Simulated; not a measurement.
# Ti6V6Sc, RPBE: a self-consistent calculation at fixed positions

Program: an electronic-structure code (development build), plane waves with its own PAW datasets. The cell is a known structure type with other elements put in, at an estimated volume. It was generated, and needn't be a real material.

## Input

Lengths are in Å, energies in eV and positions fractional. Keys for the starting density, mixing and convergence are left out.

```yaml
crystal:
  lattice:
    - [0.0, 0.0, 4.89812519]
    - [4.12218921, -4.21117502, 2.4490626]
    - [4.12218921, 4.21117502, -2.4490626]
  atoms:
    - { symbol: Ti, position: [0.5, 0.757, 0.757] }
    - { symbol: Ti, position: [0.5, 0.243, 0.243] }
    - { symbol: V, position: [0.335, 0.165, 0.835] }
    - { symbol: V, position: [0.665, 0.835, 0.165] }
    - { symbol: V, position: [0.0, 0.336, 0.336] }
    - { symbol: V, position: [0.0, 0.664, 0.664] }
    - { symbol: Sc, position: [0.0, 0.0, 0.0] }
    - { symbol: V, position: [0.345, 0.655, 0.345] }
    - { symbol: V, position: [0.655, 0.345, 0.655] }
    - { symbol: Ti, position: [0.5, 0.0, 0.5] }
    - { symbol: Ti, position: [0.0, 0.0, 0.5] }
    - { symbol: Ti, position: [0.5, 0.5, 0.0] }
    - { symbol: Ti, position: [0.0, 0.5, 0.0] }
kpoints:
  mp_grid: { grid: [4, 3, 3], shift: [0.5, 0.0, 0.0] }
magnetization:
  spin_polarized: false
scf:
  occupations: { method: fermi_dirac }
  lower_state_search: "off"
hamiltonian:
  pseudopotentials: { kind: paw }
  xc: rpbe
basis:
  ecutwfc: 420
```

## Result

- Free energy: -34654.0700 eV per cell, -2665.6977 eV per atom (its zero depends on the PAW datasets)
- Energy extrapolated to zero smearing: -34653.7614 eV per cell
- Valence electrons: 161
- k-points at the start of the run: 12
- Spin: not polarised

Electrons near each atom are the smooth valence density's integral over a sphere (radii in Å: Ti 1.40, V 1.40, Sc 1.40). The spheres may overlap, only waves up to 11 Å⁻¹ are summed, and the values aren't ionic charges.

| Atom | Electrons |
|---|---|
| Ti 1 | 12.00 |
| Ti 2 | 12.00 |
| V 3 | 12.76 |
| V 4 | 12.76 |
| V 5 | 12.52 |
| V 6 | 12.52 |
| Sc 7 | 9.88 |
| V 8 | 12.66 |
| V 9 | 12.66 |
| Ti 10 | 11.91 |
| Ti 11 | 11.91 |
| Ti 12 | 11.91 |
| Ti 13 | 11.91 |

Long-wave Fourier components of the smooth valence density, as its integral over the cell times exp(-iG·r), in electrons:

| h k l | d, Å | Re | Im |
|---|---|---|---|
| 0 0 1 | 5.892 | -2.72 | 0.00 |
| 0 1 0 | 5.892 | -2.72 | 0.00 |
| 1 0 0 | 4.234 | -11.8 | 0.00 |
| 1 1 -1 | 4.234 | -11.8 | 0.00 |
| 0 1 -1 | 4.211 | -7.19 | 0.00 |
| 1 0 -1 | 4.211 | -3.21 | 0.00 |
| 1 1 0 | 4.211 | -3.21 | 0.00 |
| 0 1 1 | 4.122 | -15.5 | 0.00 |
| 1 0 1 | 2.978 | -0.96 | 0.00 |
| 1 -1 0 | 2.978 | -0.96 | 0.00 |
| 1 1 -2 | 2.978 | -0.97 | 0.00 |
| 1 2 -1 | 2.978 | -0.97 | 0.00 |
| 1 0 -2 | 2.954 | -4.67 | 0.00 |
| 1 1 1 | 2.954 | -4.67 | 0.00 |

This state isn't known to be the ground state.
